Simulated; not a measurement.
# Ho2As2, PBE +U: a self-consistent calculation at fixed positions

Program: an electronic-structure code (development build), plane waves with its own PAW datasets. The cell is a known structure type with other elements put in, at an estimated volume. It was generated, and needn't be a real material.

## Input

Lengths are in Å, energies in eV and positions fractional. Keys for the starting density, mixing and convergence are left out.

```yaml
crystal:
  lattice:
    - [5.90864233, 2.95432117, 2.95432117]
    - [2.95432117, 5.90864233, 2.95432117]
    - [2.95432117, 2.95432117, 5.90864233]
  atoms:
    - { symbol: Ho, position: [0.0, 0.0, 0.0], spin: 4.0 }
    - { symbol: Ho, position: [0.5, 0.5, 0.5], spin: -4.0 }
    - { symbol: As, position: [0.25, 0.25, 0.25] }
    - { symbol: As, position: [0.75, 0.75, 0.75] }
kpoints:
  mp_grid: { grid: [5, 5, 5], shift: [0.0, 0.0, 0.0] }
magnetization:
  spin_polarized: true
scf:
  occupations: { method: fermi_dirac }
hamiltonian:
  pseudopotentials: { kind: paw }
  xc: pbe
  hubbard:
    projectors: all-electron-ortho-atomic
    sites: [{ species: Ho, l: f, u_eff: 5.97 }]
basis:
  ecutwfc: 420
```

## Result

- Free energy: -32355.5017 eV per cell, -8088.8754 eV per atom (its zero depends on the PAW datasets)
- Energy extrapolated to zero smearing: -32355.4939 eV per cell
- Valence electrons: 72
- k-points at the start of the run: 63 (the crystal's symmetry wasn't imposed)
- Spin: collinear
- Total spin moment of the cell: about 0.0 μB

Electrons near each atom are the smooth valence density's integral over a sphere (radii in Å: Ho 1.40, As 1.40). The spheres may overlap, only waves up to 11 Å⁻¹ are summed, and the values aren't ionic charges. The spin moments are the program's own, from other spheres that don't overlap.

| Atom | Electrons | Spin moment, μB |
|---|---|---|
| Ho 1 | 18.67 | 4.02 |
| Ho 2 | 18.67 | -4.02 |
| As 3 | 14.21 | 0.00 |
| As 4 | 14.21 | 0.00 |

Long-wave Fourier components of the smooth valence density, as its integral over the cell times exp(-iG·r), in electrons:

| h k l | d, Å | Re | Im |
|---|---|---|---|
| 2 2 2 | 3.411 | 7.03 | 0.00 |
| 0 1 1 | 3.411 | 7.03 | 0.00 |
| 1 1 0 | 3.411 | 7.03 | 0.00 |
| 1 0 1 | 3.411 | 7.03 | 0.00 |
| 1 1 2 | 2.954 | 46.4 | 0.00 |
| 1 2 1 | 2.954 | 46.4 | 0.00 |
| 2 1 1 | 2.954 | 46.4 | 0.00 |
| 2 3 3 | 2.089 | 34.3 | 0.00 |
| 3 2 3 | 2.089 | 34.3 | 0.00 |
| 3 3 2 | 2.089 | 34.3 | 0.00 |
| 0 1 -1 | 2.089 | 34.3 | 0.00 |
| 1 0 -1 | 2.089 | 34.3 | 0.00 |
| 1 -1 0 | 2.089 | 34.3 | 0.00 |
| 3 4 3 | 1.782 | 3.46 | 0.00 |

This state isn't known to be the ground state. An open f shell has many self-consistent states, and a run often ends in a higher one.
